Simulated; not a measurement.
# Cl8, a composed functional: a self-consistent calculation at fixed positions

Program: an electronic-structure code (development build), plane waves with its own PAW datasets. The cell is a known structure type with other elements put in, then strained and with its atoms displaced. It was generated, and needn't be a real material.

## Input

Lengths are in Å, energies in eV and positions fractional. Keys for the starting density, mixing and convergence are left out.

```yaml
crystal:
  lattice:
    - [3.654678, 0.0139, 0.041795]
    - [1.805821, -6.219492, -0.009358]
    - [-0.093173, -0.043569, -8.771375]
  atoms:
    - { symbol: Cl, position: [0.617885, 0.848313, 0.786884] }
    - { symbol: Cl, position: [0.429427, 0.157039, 0.250299] }
    - { symbol: Cl, position: [0.173739, 0.700244, 0.441142] }
    - { symbol: Cl, position: [0.873795, 0.338468, 0.926145] }
    - { symbol: Cl, position: [0.865712, 0.280344, 0.582547] }
    - { symbol: Cl, position: [0.104092, 0.708596, 0.071915] }
    - { symbol: Cl, position: [0.273613, 0.50307, 0.729545] }
    - { symbol: Cl, position: [0.803286, 0.474556, 0.26126] }
kpoints:
  mp_grid: { grid: [3, 2, 1], shift: [0, 0, 0] }
magnetization:
  spin_polarized: false
scf:
  occupations: { method: fermi_dirac, width: 0.0181 }
hamiltonian:
  pseudopotentials: { kind: paw }
  xc: { exchange: pbe, correlation: pbe, exx: { coeff: 0.091 } }
basis:
  ecutwfc: 420
```

## Result

The hybrid ran on the mesh above. Its free energy and density were then corrected to a 5×3×2 mesh, by adding the change that a PBE run showed between the two meshes.

- Free energy: -8630.1552 eV per cell, -1078.7694 eV per atom (its zero depends on the PAW datasets)
- Valence electrons: 56
- k-points at the start of the run: 4
- Spin: not polarised

Electrons near each atom are the smooth valence density's integral over a sphere (radii in Å: Cl 1.28). The spheres may overlap, only waves up to 11 Å⁻¹ are summed, and the values aren't ionic charges.

| Atom | Electrons |
|---|---|
| Cl 1 | 5.91 |
| Cl 2 | 5.91 |
| Cl 3 | 5.93 |
| Cl 4 | 5.93 |
| Cl 5 | 5.94 |
| Cl 6 | 5.90 |
| Cl 7 | 5.82 |
| Cl 8 | 5.82 |

Long-wave Fourier components of the smooth valence density, as its integral over the cell times exp(-iG·r), in electrons:

| h k l | d, Å | Re | Im |
|---|---|---|---|
| 0 0 1 | 8.769 | 0.16 | 0.74 |
| 0 1 0 | 6.226 | -12.4 | -0.38 |
| 0 1 1 | 5.100 | -0.55 | 0.99 |
| 0 1 -1 | 5.054 | 1.33 | 1.97 |
| 0 0 2 | 4.385 | -6.54 | 0.86 |
| 0 1 2 | 3.601 | -1.63 | 2.69 |
| 0 1 -2 | 3.569 | 1.61 | 1.83 |
| 1 0 0 | 3.513 | 4.72 | 0.75 |
| 1 1 0 | 3.499 | 0.34 | 0.68 |
| 1 0 -1 | 3.288 | 2.48 | 2.38 |
| 1 1 -1 | 3.271 | -4.39 | -1.32 |
| 1 0 1 | 3.234 | -1.27 | 1.30 |
| 1 1 1 | 3.230 | -2.10 | 0.33 |
| 0 2 0 | 3.113 | -6.64 | 1.72 |

This state isn't known to be the ground state.
